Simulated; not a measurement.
# Y4Se2O4, PBE: a self-consistent calculation at fixed positions

Program: an electronic-structure code (development build), plane waves with its own PAW datasets. The cell is a stack of two films. It was generated, and needn't be a real material.

## Input

Lengths are in Å, energies in eV and positions fractional. Keys for the starting density, mixing and convergence are left out.

```yaml
crystal:
  lattice:
    - [3.908074, -0.048519, 0.004421]
    - [1.912017, 3.29308, 0.077237]
    - [0.015474, 0.303233, 13.455763]
  atoms:
    - { symbol: "Y", position: [0.375626, 0.79885, 0.068699] }
    - { symbol: "Y", position: [0.712281, 0.132198, 0.323172] }
    - { symbol: Se, position: [0.055177, 0.452828, 0.195573] }
    - { symbol: Se, position: [0.377186, 0.792965, 0.44997] }
    - { symbol: "Y", position: [0.451798, 0.191223, 0.639107] }
    - { symbol: "Y", position: [0.782281, 0.557549, 0.871694] }
    - { symbol: O, position: [0.497573, 0.176356, 0.805632] }
    - { symbol: O, position: [0.81475, 0.538235, 0.710208] }
    - { symbol: O, position: [0.177781, 0.864009, 0.915282] }
    - { symbol: O, position: [0.146596, 0.86239, 0.602221] }
kpoints:
  mp_grid: { grid: [5, 5, 2], shift: [0.0, 0.5, 0.5] }
magnetization:
  spin_polarized: false
scf:
  occupations: { method: fermi_dirac }
  lower_state_search: "off"
hamiltonian:
  pseudopotentials: { kind: paw }
  xc: pbe
basis:
  ecutwfc: 420
```

## Result

- Free energy: -28614.3772 eV per cell, -2861.4377 eV per atom (its zero depends on the PAW datasets)
- Energy extrapolated to zero smearing: -28614.2964 eV per cell
- Valence electrons: 100
- k-points at the start of the run: 25
- Spin: not polarised

Electrons near each atom are the smooth valence density's integral over a sphere (radii in Å: Y 1.40, Se 1.40, O 0.95). The spheres may overlap, only waves up to 11 Å⁻¹ are summed, and the values aren't ionic charges.

| Atom | Electrons |
|---|---|
| Y 1 | 9.06 |
| Y 2 | 8.97 |
| Se 3 | 15.31 |
| Se 4 | 15.12 |
| Y 5 | 9.02 |
| Y 6 | 9.15 |
| O 7 | 5.64 |
| O 8 | 5.60 |
| O 9 | 5.69 |
| O 10 | 5.63 |

Long-wave Fourier components of the smooth valence density, as its integral over the cell times exp(-iG·r), in electrons:

| h k l | d, Å | Re | Im |
|---|---|---|---|
| 0 0 1 | 13.445 | -3.34 | 0.24 |
| 0 0 2 | 6.723 | -6.30 | 0.37 |
| 0 0 3 | 4.482 | -8.16 | 2.65 |
| 1 0 0 | 3.404 | -5.42 | -10.3 |
| 0 0 4 | 3.361 | -11.4 | 13.4 |
| 1 1 0 | 3.329 | -2.55 | -11.4 |
| 1 0 -1 | 3.316 | 15.6 | 11.4 |
| 0 1 0 | 3.314 | -1.91 | 9.72 |
| 1 0 1 | 3.284 | 4.71 | -4.68 |
| 0 1 1 | 3.252 | -9.28 | 2.41 |
| 1 1 1 | 3.251 | -7.67 | -1.28 |
| 1 1 -1 | 3.213 | -7.71 | -2.11 |
| 0 1 -1 | 3.184 | -9.84 | -5.37 |
| 1 0 -2 | 3.062 | -1.99 | -7.57 |

This state isn't known to be the ground state.
